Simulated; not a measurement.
# Rb, a composed functional: a self-consistent calculation at fixed positions

Program: an electronic-structure code (development build), plane waves with its own PAW datasets. The cell is a known structure type with other elements put in, at an estimated volume. It was generated, and needn't be a real material.

## Input

Lengths are in Å, energies in eV and positions fractional. Keys for the starting density, mixing and convergence are left out.

```yaml
crystal:
  lattice:
    - [-2.426243, 2.426243, 2.001573]
    - [2.426243, -2.426243, 2.001573]
    - [2.426243, 2.426243, -2.001573]
  atoms:
    - { symbol: Rb, position: [0.0, 0.0, 0.0] }
kpoints:
  mp_grid: { grid: [6, 6, 5], shift: [0.0, 0.0, 0.0] }
magnetization:
  spin_polarized: false
scf:
  occupations: { method: fermi_dirac }
  lower_state_search: "off"
hamiltonian:
  pseudopotentials: { kind: paw }
  xc: { exchange: r2scan, correlation: pbesol }
basis:
  ecutwfc: 500
```

## Result

- Free energy: -3283.9711 eV per cell, -3283.9711 eV per atom (its zero depends on the PAW datasets)
- Energy extrapolated to zero smearing: -3283.9497 eV per cell
- Valence electrons: 9
- k-points at the start of the run: 55
- Spin: not polarised

Electrons near each atom are the smooth valence density's integral over a sphere (radii in Å: Rb 1.40). The spheres may overlap, only waves up to 11 Å⁻¹ are summed, and the values aren't ionic charges.

| Atom | Electrons |
|---|---|
| Rb 1 | 7.50 |

Long-wave Fourier components of the smooth valence density, as its integral over the cell times exp(-iG·r), in electrons:

| h k l | d, Å | Re | Im |
|---|---|---|---|
| 0 0 1 | 3.431 | 4.75 | 0.00 |
| 1 -1 0 | 3.431 | 4.74 | 0.00 |
| 0 1 0 | 3.088 | 4.31 | 0.00 |
| 0 1 -1 | 3.088 | 4.31 | 0.00 |
| 1 0 0 | 3.088 | 4.31 | 0.00 |
| 1 0 -1 | 3.088 | 4.31 | 0.00 |
| 1 -1 1 | 2.426 | 3.02 | 0.00 |
| 1 -1 -1 | 2.426 | 3.02 | 0.00 |
| 1 1 -1 | 2.002 | 1.85 | 0.00 |
| 0 1 1 | 1.908 | 1.59 | 0.00 |
| 0 1 -2 | 1.908 | 1.58 | 0.00 |
| 1 0 1 | 1.908 | 1.59 | 0.00 |
| 1 0 -2 | 1.908 | 1.58 | 0.00 |
| 1 -2 0 | 1.908 | 1.59 | 0.00 |

This state isn't known to be the ground state.
